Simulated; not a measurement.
# AuF5W, a composed functional: a self-consistent calculation at fixed positions

Program: an electronic-structure code (development build), plane waves with its own PAW datasets. The cell is a known structure type with other elements put in, then strained and with its atoms displaced. It was generated, and needn't be a real material.

## Input

Lengths are in Å, energies in eV and positions fractional. Keys for the starting density, mixing and convergence are left out.

```yaml
crystal:
  lattice:
    - [5.766977, 0.252379, -0.05508]
    - [0.260473, 5.073716, -0.157438]
    - [-0.674431, -1.274081, 3.557552]
  atoms:
    - { symbol: Au, position: [0.981399, 0.995969, 0.994686] }
    - { symbol: F, position: [0.132105, 0.312664, 0.809896] }
    - { symbol: F, position: [0.87655, 0.746419, 0.181572] }
    - { symbol: F, position: [0.528257, 0.506821, 0.5138] }
    - { symbol: F, position: [0.69898, 0.117849, 0.921461] }
    - { symbol: F, position: [0.310669, 0.838459, 0.092512] }
    - { symbol: W, position: [0.532835, 0.473729, 0.97355] }
kpoints:
  mp_grid: { grid: [3, 4, 5], shift: [0.0, 0.0, 0.0] }
magnetization:
  spin_polarized: false
scf:
  occupations: { method: fermi_dirac }
  lower_state_search: "off"
hamiltonian:
  pseudopotentials: { kind: paw }
  xc: { exchange: rpw86, correlation: lyp }
basis:
  ecutwfc: 420
```

## Result

- Free energy: -27734.0098 eV per cell, -3962.0014 eV per atom (its zero depends on the PAW datasets)
- Energy extrapolated to zero smearing: -27733.9319 eV per cell
- Valence electrons: 68
- k-points at the start of the run: 31
- Spin: not polarised

Electrons near each atom are the smooth valence density's integral over a sphere (radii in Å: Au 1.40, F 0.96, W 1.40). The spheres may overlap, only waves up to 11 Å⁻¹ are summed, and the values aren't ionic charges.

| Atom | Electrons |
|---|---|
| Au 1 | 18.74 |
| F 2 | 6.62 |
| F 3 | 6.77 |
| F 4 | 6.85 |
| F 5 | 7.03 |
| F 6 | 6.74 |
| W 7 | 12.67 |

Long-wave Fourier components of the smooth valence density, as its integral over the cell times exp(-iG·r), in electrons:

| h k l | d, Å | Re | Im |
|---|---|---|---|
| 1 0 0 | 5.656 | 3.52 | 5.06 |
| 0 1 0 | 4.723 | 4.21 | 0.58 |
| 1 1 0 | 3.668 | 23.6 | 2.92 |
| 1 -1 0 | 3.583 | 22.6 | 0.22 |
| 0 0 1 | 3.511 | 30.0 | 2.01 |
| 0 1 -1 | 3.478 | 0.90 | 2.88 |
| 1 1 -1 | 3.256 | 15.2 | 4.13 |
| 1 0 -1 | 3.252 | 8.18 | 3.58 |
| 2 0 0 | 2.828 | 13.7 | -1.49 |
| 1 0 1 | 2.771 | 10.7 | 1.13 |
| 1 -1 1 | 2.736 | -3.34 | 2.27 |
| 2 1 0 | 2.452 | -19.1 | 7.18 |
| 2 1 -1 | 2.436 | 0.02 | 2.50 |
| 0 1 1 | 2.431 | 25.2 | -2.29 |

This state isn't known to be the ground state.
